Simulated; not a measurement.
# B8Mo2Th2, a composed functional: a self-consistent calculation at fixed positions

Program: an electronic-structure code (development build), plane waves with its own PAW datasets. The cell matches entry 1511487 of the Crystallography Open Database, at 1.023 times its volume per atom.

## Input

Lengths are in Å, energies in eV and positions fractional. Keys for the starting density, mixing and convergence are left out.

```yaml
crystal:
  lattice:
    - [3.769289, 4.866167, 0.0]
    - [3.769289, -4.866167, 0.0]
    - [0.0, 0.0, -3.800024]
  atoms:
    - { symbol: B, position: [0.379, 0.379, 0.5] }
    - { symbol: B, position: [0.621, 0.621, 0.5] }
    - { symbol: Mo, position: [0.1708, 0.1708, 0.0] }
    - { symbol: Mo, position: [0.8292, 0.8292, 0.0] }
    - { symbol: B, position: [0.093, 0.907, 0.5] }
    - { symbol: B, position: [0.907, 0.093, 0.5] }
    - { symbol: B, position: [0.389, 0.079, 0.5] }
    - { symbol: B, position: [0.611, 0.921, 0.5] }
    - { symbol: B, position: [0.079, 0.389, 0.5] }
    - { symbol: B, position: [0.921, 0.611, 0.5] }
    - { symbol: Th, position: [0.3021, 0.6979, 0.0] }
    - { symbol: Th, position: [0.6979, 0.3021, 0.0] }
kpoints:
  mp_grid: { grid: [3, 3, 5], shift: [0.0, 0.0, 0.0] }
magnetization:
  spin_polarized: false
scf:
  occupations: { method: fermi_dirac }
  lower_state_search: "off"
hamiltonian:
  pseudopotentials: { kind: paw }
  xc:
    exchange: { pbe: { weight: 1.0, kappa: 1.249, mu: 0.2582 } }
    correlation: pbe
basis:
  ecutwfc: 420
```

## Result

- Free energy: -37901.7811 eV per cell, -3158.4818 eV per atom (its zero depends on the PAW datasets)
- Energy extrapolated to zero smearing: -37901.7033 eV per cell
- Valence electrons: 76
- k-points at the start of the run: 12
- Spin: not polarised

Electrons near each atom are the smooth valence density's integral over a sphere (radii in Å: B 1.15, Mo 1.40, Th 1.40). The spheres may overlap, only waves up to 11 Å⁻¹ are summed, and the values aren't ionic charges.

| Atom | Electrons |
|---|---|
| B 1 | 3.11 |
| B 2 | 3.11 |
| Mo 3 | 12.91 |
| Mo 4 | 12.91 |
| B 5 | 3.18 |
| B 6 | 3.18 |
| B 7 | 3.07 |
| B 8 | 3.07 |
| B 9 | 3.07 |
| B 10 | 3.07 |
| Th 11 | 8.71 |
| Th 12 | 8.71 |

Long-wave Fourier components of the smooth valence density, as its integral over the cell times exp(-iG·r), in electrons:

| h k l | d, Å | Re | Im |
|---|---|---|---|
| 0 1 0 | 5.960 | 6.76 | 0.00 |
| 1 0 0 | 5.960 | 6.76 | 0.00 |
| 1 -1 0 | 4.866 | 12.8 | 0.00 |
| 0 0 1 | 3.800 | 15.6 | 0.00 |
| 1 1 0 | 3.769 | -2.29 | 0.00 |
| 0 1 1 | 3.204 | 4.40 | 0.00 |
| 0 1 -1 | 3.204 | 4.40 | 0.00 |
| 1 0 1 | 3.204 | 4.40 | 0.00 |
| 1 0 -1 | 3.204 | 4.40 | 0.00 |
| 1 -1 1 | 2.995 | 7.53 | 0.00 |
| 1 -1 -1 | 2.995 | 7.53 | 0.00 |
| 1 -2 0 | 2.980 | 10.4 | 0.00 |
| 2 -1 0 | 2.980 | 10.4 | 0.00 |
| 0 2 0 | 2.980 | -11.0 | 0.00 |

This state isn't known to be the ground state.
